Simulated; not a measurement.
# NC5GeH13, PBEsol: a self-consistent calculation at fixed positions

Program: an electronic-structure code (development build), plane waves with its own PAW datasets. The system is an isolated atom, molecule or cluster in a periodic box.

## Input

Lengths are in Å, energies in eV and positions fractional. Keys for the starting density, mixing and convergence are left out.

```yaml
crystal:
  lattice:
    - [17.106666, 0.0, 0.0]
    - [0.0, 15.499475, 0.0]
    - [0.0, 0.0, 16.068332]
  atoms:
    - { symbol: "N", position: [0.44353904, 0.618600454, 0.591926663] }
    - { symbol: C, position: [0.40369549, 0.53831406, 0.592904991] }
    - { symbol: Ge, position: [0.386615041, 0.495485832, 0.478758605] }
    - { symbol: C, position: [0.486458809, 0.508382784, 0.416084683] }
    - { symbol: C, position: [0.551493151, 0.467364917, 0.443249783] }
    - { symbol: C, position: [0.624222604, 0.477406156, 0.389189961] }
    - { symbol: C, position: [0.55337736, 0.407902122, 0.519059898] }
    - { symbol: H, position: [0.444889629, 0.639571984, 0.652331977] }
    - { symbol: H, position: [0.49858243, 0.608617883, 0.575654454] }
    - { symbol: H, position: [0.347292493, 0.543247377, 0.624370509] }
    - { symbol: H, position: [0.438633426, 0.49098216, 0.626065232] }
    - { symbol: H, position: [0.361094705, 0.404552615, 0.479221421] }
    - { symbol: H, position: [0.326565395, 0.549791511, 0.437106791] }
    - { symbol: H, position: [0.488976997, 0.547532387, 0.361312928] }
    - { symbol: H, position: [0.673434605, 0.476071516, 0.431243719] }
    - { symbol: H, position: [0.630198035, 0.428714784, 0.347668023] }
    - { symbol: H, position: [0.621308373, 0.540201092, 0.361527222] }
    - { symbol: H, position: [0.61171631, 0.380169801, 0.521601985] }
    - { symbol: H, position: [0.543366333, 0.444543174, 0.573222251] }
    - { symbol: H, position: [0.508547075, 0.360428016, 0.512039974] }
kpoints:
  mp_grid: { grid: [1, 1, 1], shift: [0.0, 0.0, 0.0] }
magnetization:
  spin_polarized: false
scf:
  occupations: { method: fixed }
  lower_state_search: "off"
hamiltonian:
  pseudopotentials: { kind: paw }
  xc: pbesol
basis:
  ecutwfc: 420
```

## Result

- Free energy: -6068.9009 eV per cell, -303.4450 eV per atom (its zero depends on the PAW datasets)
- Valence electrons: 52
- k-points at the start of the run: 1
- Spin: not polarised

Electrons near each atom are the smooth valence density's integral over a sphere (radii in Å: N 1.02, C 1.06, Ge 1.40, H 0.66). The spheres may overlap, only waves up to 11 Å⁻¹ are summed, and the values aren't ionic charges.

| Atom | Electrons |
|---|---|
| N 1 | 5.54 |
| C 2 | 4.64 |
| Ge 3 | 13.76 |
| C 4 | 4.40 |
| C 5 | 4.57 |
| C 6 | 4.75 |
| C 7 | 4.69 |
| H 8 | 0.95 |
| H 9 | 1.02 |
| H 10 | 0.87 |
| H 11 | 0.89 |
| H 12 | 0.72 |
| H 13 | 0.71 |
| H 14 | 0.89 |
| H 15 | 0.89 |
| H 16 | 0.97 |
| H 17 | 0.89 |
| H 18 | 0.87 |
| H 19 | 0.91 |
| H 20 | 0.89 |

Long-wave Fourier components of the smooth valence density, as its integral over the cell times exp(-iG·r), in electrons:

| h k l | d, Å | Re | Im |
|---|---|---|---|
| 1 0 0 | 17.107 | -42.5 | -8.09 |
| 0 0 1 | 16.068 | -45.4 | -2.39 |
| 0 1 0 | 15.499 | -47.1 | 0.17 |
| 1 0 1 | 11.712 | 41.7 | 9.19 |
| 1 0 -1 | 11.712 | 32.4 | 6.83 |
| 1 1 0 | 11.486 | 42.1 | 7.24 |
| 1 -1 0 | 11.486 | 34.3 | 8.04 |
| 0 1 1 | 11.155 | 37.9 | 4.14 |
| 0 1 -1 | 11.155 | 44.5 | -2.73 |
| 1 1 1 | 9.344 | -37.9 | -9.40 |
| 1 1 -1 | 9.344 | -35.3 | -6.78 |
| 1 -1 1 | 9.344 | -37.1 | -10.3 |
| 1 -1 -1 | 9.344 | -23.2 | -4.14 |
| 2 0 0 | 8.553 | 20.1 | 12.0 |

This state isn't known to be the ground state.
